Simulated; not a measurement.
# Sn2, r2SCAN: a self-consistent calculation at fixed positions

Program: an electronic-structure code (development build), plane waves with its own PAW datasets. The cell is a known structure type with other elements put in, then strained and with its atoms displaced. It was generated, and needn't be a real material.

## Input

Lengths are in Å, energies in eV and positions fractional. Keys for the starting density, mixing and convergence are left out.

```yaml
crystal:
  lattice:
    - [0.050029, 3.003579, 2.993896]
    - [3.076115, -0.001185, 3.045109]
    - [3.045797, 3.024474, 0.029134]
  atoms:
    - { symbol: Sn, position: [0.020599, 0.018147, 0.990207] }
    - { symbol: Sn, position: [0.501143, 0.521482, 0.504739] }
kpoints:
  mp_grid: { grid: [5, 5, 5], shift: [0.0, 0.5, 0.5] }
magnetization:
  spin_polarized: false
scf:
  occupations: { method: fermi_dirac, width: 0.0323 }
  lower_state_search: "off"
hamiltonian:
  pseudopotentials: { kind: paw }
  xc: r2scan
basis:
  ecutwfc: 500
```

## Result

- Free energy: -12077.0399 eV per cell, -6038.5199 eV per atom (its zero depends on the PAW datasets)
- Energy extrapolated to zero smearing: -12077.0385 eV per cell
- Valence electrons: 28
- k-points at the start of the run: 63
- Spin: not polarised

Electrons near each atom are the smooth valence density's integral over a sphere (radii in Å: Sn 1.40). The spheres may overlap, only waves up to 11 Å⁻¹ are summed, and the values aren't ionic charges.

| Atom | Electrons |
|---|---|
| Sn 1 | 12.23 |
| Sn 2 | 12.23 |

Long-wave Fourier components of the smooth valence density, as its integral over the cell times exp(-iG·r), in electrons:

| h k l | d, Å | Re | Im |
|---|---|---|---|
| 0 1 0 | 3.517 | 0.02 | 0.19 |
| 1 1 1 | 3.515 | -0.02 | -0.09 |
| 0 0 1 | 3.470 | -0.01 | 0.83 |
| 1 0 0 | 3.438 | -0.08 | -1.11 |
| 0 1 1 | 3.035 | 16.3 | -1.78 |
| 1 0 1 | 3.014 | 16.3 | -0.85 |
| 1 1 0 | 3.004 | 15.9 | -3.11 |
| 1 2 1 | 2.164 | 11.0 | -3.42 |
| 1 1 2 | 2.146 | 11.2 | -1.83 |
| 0 1 -1 | 2.136 | 11.2 | -1.58 |
| 1 -1 0 | 2.132 | 11.3 | 0.63 |
| 2 1 1 | 2.120 | 10.9 | -2.72 |
| 1 0 -1 | 2.107 | 11.1 | -0.93 |
| 1 2 2 | 1.843 | 0.13 | 0.44 |

This state isn't known to be the ground state.
